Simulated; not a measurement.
# Ni4Ga12, PBEsol: a self-consistent calculation at fixed positions

Program: an electronic-structure code (development build), plane waves with its own PAW datasets. The cell is a known structure type with other elements put in, then strained and with its atoms displaced. It was generated, and needn't be a real material.

## Input

Lengths are in Å, energies in eV and positions fractional. Keys for the starting density, mixing and convergence are left out.

```yaml
crystal:
  lattice:
    - [-3.873704, 3.960047, 3.988847]
    - [3.859968, -4.02058, 4.035643]
    - [4.039022, 4.185898, -4.04938]
  atoms:
    - { symbol: Ni, position: [0.492812, 0.50702, 0.489469] }
    - { symbol: Ni, position: [0.992865, 0.020709, 0.49297] }
    - { symbol: Ni, position: [0.540096, 0.01618, 0.008005] }
    - { symbol: Ni, position: [0.023334, 0.513281, 0.990992] }
    - { symbol: Ga, position: [0.510644, 0.141342, 0.333163] }
    - { symbol: Ga, position: [0.821825, 0.154519, 0.638201] }
    - { symbol: Ga, position: [0.484975, 0.846226, 0.611218] }
    - { symbol: Ga, position: [0.175015, 0.863574, 0.347244] }
    - { symbol: Ga, position: [0.345348, 0.494368, 0.153498] }
    - { symbol: Ga, position: [0.637655, 0.824802, 0.181964] }
    - { symbol: Ga, position: [0.670737, 0.505076, 0.837187] }
    - { symbol: Ga, position: [0.348829, 0.18371, 0.860355] }
    - { symbol: Ga, position: [0.15293, 0.334557, 0.543983] }
    - { symbol: Ga, position: [0.163193, 0.647256, 0.816916] }
    - { symbol: Ga, position: [0.832051, 0.612593, 0.478695] }
    - { symbol: Ga, position: [0.898598, 0.361705, 0.213016] }
kpoints:
  mp_grid: { grid: [3, 3, 3], shift: [0.5, 0.0, 0.5] }
magnetization:
  spin_polarized: false
scf:
  occupations: { method: gaussian, width: 0.0229 }
  lower_state_search: "off"
hamiltonian:
  pseudopotentials: { kind: paw }
  xc: pbesol
basis:
  ecutwfc: 420
```

## Result

- Free energy: -68133.5505 eV per cell, -4258.3469 eV per atom (its zero depends on the PAW datasets)
- Energy extrapolated to zero smearing: -68133.5499 eV per cell
- Valence electrons: 228
- k-points at the start of the run: 14
- Spin: not polarised

Electrons near each atom are the smooth valence density's integral over a sphere (radii in Å: Ni 1.38, Ga 1.40). The spheres may overlap, only waves up to 11 Å⁻¹ are summed, and the values aren't ionic charges.

| Atom | Electrons |
|---|---|
| Ni 1 | 18.14 |
| Ni 2 | 18.86 |
| Ni 3 | 18.12 |
| Ni 4 | 18.35 |
| Ga 5 | 12.31 |
| Ga 6 | 12.66 |
| Ga 7 | 12.26 |
| Ga 8 | 12.35 |
| Ga 9 | 12.44 |
| Ga 10 | 12.41 |
| Ga 11 | 12.03 |
| Ga 12 | 12.16 |
| Ga 13 | 12.87 |
| Ga 14 | 12.46 |
| Ga 15 | 12.19 |
| Ga 16 | 12.19 |

Long-wave Fourier components of the smooth valence density, as its integral over the cell times exp(-iG·r), in electrons:

| h k l | d, Å | Re | Im |
|---|---|---|---|
| 0 0 1 | 5.787 | -19.1 | -5.32 |
| 0 1 -1 | 5.757 | -18.7 | 6.58 |
| 1 0 0 | 5.672 | -11.0 | -0.94 |
| 1 0 -1 | 5.636 | -16.4 | -8.47 |
| 0 1 0 | 5.619 | -14.3 | -4.31 |
| 1 -1 0 | 5.554 | -18.0 | 10.6 |
| 1 -1 1 | 4.070 | -46.6 | -2.57 |
| 1 1 -1 | 4.012 | -51.4 | 16.5 |
| 1 -1 -1 | 3.947 | -48.9 | -3.46 |
| 0 1 -2 | 3.364 | -1.64 | 1.98 |
| 1 0 1 | 3.326 | -7.53 | -0.20 |
| 1 1 -2 | 3.317 | -6.05 | -1.40 |
| 1 0 -2 | 3.304 | -6.78 | -2.59 |
| 0 1 1 | 3.281 | -8.96 | -4.09 |

This state isn't known to be the ground state.
